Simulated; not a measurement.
# NaCd4As3, r2SCAN with spin-orbit coupling: a self-consistent calculation at fixed positions

Program: an electronic-structure code (development build), plane waves with its own PAW datasets. The cell is a known structure type with other elements put in, at an estimated volume. It was generated, and needn't be a real material.

## Input

Lengths are in Å, energies in eV and positions fractional. Keys for the starting density, mixing and convergence are left out.

```yaml
crystal:
  lattice:
    - [2.256485, 3.90834, 0.0]
    - [-2.256485, 3.90834, 0.0]
    - [0.0, -2.60556, 11.855916]
  atoms:
    - { symbol: Na, position: [0.5, 0.5, 0.5] }
    - { symbol: Cd, position: [0.09206, 0.09206, 0.27618] }
    - { symbol: Cd, position: [0.90794, 0.90794, 0.72382] }
    - { symbol: Cd, position: [0.3006, 0.3006, 0.9018] }
    - { symbol: Cd, position: [0.6994, 0.6994, 0.0982] }
    - { symbol: As, position: [0.22599, 0.22599, 0.67797] }
    - { symbol: As, position: [0.77401, 0.77401, 0.32203] }
    - { symbol: As, position: [0.0, 0.0, 0.0] }
kpoints:
  mp_grid: { grid: [5, 5, 2], shift: [0.0, 0.0, 0.5] }
magnetization:
  noncollinear: true
  spin_orbit: true
scf:
  occupations: { method: cold, width: 0.0417 }
hamiltonian:
  pseudopotentials: { kind: paw_fr }
  xc: r2scan
basis:
  ecutwfc: 500
```

## Result

- Free energy: -49116.0154 eV per cell, -6139.5019 eV per atom (its zero depends on the PAW datasets)
- Energy extrapolated to zero smearing: -49116.0154 eV per cell
- Valence electrons: 134
- k-points at the start of the run: 15
- Spin: spinor wavefunctions, with every site's spin moment under 0.01 μB

Electrons near each atom are the smooth valence density's integral over a sphere (radii in Å: Na 1.40, Cd 1.40, As 1.40). The spheres may overlap, only waves up to 11 Å⁻¹ are summed, and the values aren't ionic charges.

| Atom | Electrons |
|---|---|
| Na 1 | 8.13 |
| Cd 2 | 18.73 |
| Cd 3 | 18.73 |
| Cd 4 | 18.65 |
| Cd 5 | 18.65 |
| As 6 | 14.11 |
| As 7 | 14.11 |
| As 8 | 14.04 |

Long-wave Fourier components of the smooth valence density, as its integral over the cell times exp(-iG·r), in electrons:

| h k l | d, Å | Re | Im |
|---|---|---|---|
| 0 0 1 | 11.856 | 18.4 | 0.00 |
| 0 0 2 | 5.928 | -17.1 | 0.00 |
| 0 0 3 | 3.952 | 33.8 | 0.00 |
| 0 1 0 | 3.885 | 24.2 | 0.00 |
| 1 0 0 | 3.885 | 24.2 | 0.00 |
| 1 1 -1 | 3.885 | 24.2 | 0.00 |
| 1 0 -1 | 3.817 | -15.7 | 0.00 |
| 0 1 -1 | 3.817 | -15.7 | 0.00 |
| 1 1 0 | 3.817 | -15.7 | 0.00 |
| 0 1 1 | 3.578 | 25.4 | 0.00 |
| 1 0 1 | 3.578 | 25.4 | 0.00 |
| 1 1 -2 | 3.578 | 25.4 | 0.00 |
| 1 0 -2 | 3.425 | -38.3 | 0.00 |
| 0 1 -2 | 3.425 | -38.3 | 0.00 |

This state isn't known to be the ground state.
